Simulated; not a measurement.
# Se3Er2, PBE +U: a self-consistent calculation at fixed positions

Program: an electronic-structure code (development build), plane waves with its own PAW datasets. The cell is a crystal's, with a point defect. It was generated, and needn't be a real material.

## Input

Lengths are in Å, energies in eV and positions fractional. Keys for the starting density, mixing and convergence are left out.

```yaml
crystal:
  lattice:
    - [4.076082, -0.031136, 0.001536]
    - [-0.031136, 4.045225, 0.056723]
    - [0.003133, 0.115729, 8.074535]
  atoms:
    - { symbol: Se, position: [0.027586, 0.993443, 0.01204] }
    - { symbol: Se, position: [0.469637, 0.519185, 0.002128] }
    - { symbol: Se, position: [0.949877, 0.496507, 0.353623] }
    - { symbol: Er, position: [0.483343, 0.980759, 0.23848], spin: 3.0 }
    - { symbol: Er, position: [0.961008, 0.547453, 0.732004], spin: -3.0 }
kpoints:
  mp_grid: { grid: [5, 5, 3], shift: [0.0, 0.0, 0.5] }
magnetization:
  spin_polarized: true
scf:
  occupations: { method: fermi_dirac, width: 0.0351 }
hamiltonian:
  pseudopotentials: { kind: paw }
  xc: pbe
  hubbard:
    projectors: all-electron-ortho-atomic
    sites: [{ species: Er, l: f, u: 4.63, j: 0.65 }]
basis:
  ecutwfc: 420
```

## Result

- Free energy: -40586.8838 eV per cell, -8117.3768 eV per atom (its zero depends on the PAW datasets)
- Energy extrapolated to zero smearing: -40586.8673 eV per cell
- Valence electrons: 92
- k-points at the start of the run: 38
- Spin: collinear
- Total spin moment of the cell: about -0.6 μB

Electrons near each atom are the smooth valence density's integral over a sphere (radii in Å: Se 1.40, Er 1.40). The spheres may overlap, only waves up to 11 Å⁻¹ are summed, and the values aren't ionic charges. The spin moments are the program's own, from other spheres that don't overlap.

| Atom | Electrons | Spin moment, μB |
|---|---|---|
| Se 1 | 15.15 | -0.03 |
| Se 2 | 15.14 | -0.03 |
| Se 3 | 15.05 | -0.03 |
| Er 4 | 19.94 | 2.83 |
| Er 5 | 19.80 | -2.73 |

Long-wave Fourier components of the smooth valence density, as its integral over the cell times exp(-iG·r), in electrons:

| h k l | d, Å | Re | Im |
|---|---|---|---|
| 0 0 1 | 8.072 | 20.1 | -13.5 |
| 1 0 0 | 4.076 | 11.9 | 1.73 |
| 0 1 0 | 4.044 | -12.1 | 8.78 |
| 0 0 2 | 4.036 | -11.2 | 3.90 |
| 0 1 1 | 3.657 | 7.48 | -20.5 |
| 1 0 1 | 3.640 | -12.7 | 14.2 |
| 1 0 -1 | 3.637 | -7.27 | -28.7 |
| 0 1 -1 | 3.575 | 13.2 | 23.8 |
| 0 1 2 | 2.898 | 3.57 | -14.7 |
| 1 -1 0 | 2.893 | -15.8 | -9.20 |
| 1 0 2 | 2.869 | -5.22 | 1.01 |
| 1 0 -2 | 2.866 | 0.73 | -14.0 |
| 1 1 0 | 2.849 | -16.5 | -6.52 |
| 0 1 -2 | 2.817 | 0.59 | 6.61 |

A later search on this cell and these settings reached a lower state, so the state above isn't the ground state. An open f shell has many self-consistent states, and a run often ends in a higher one.
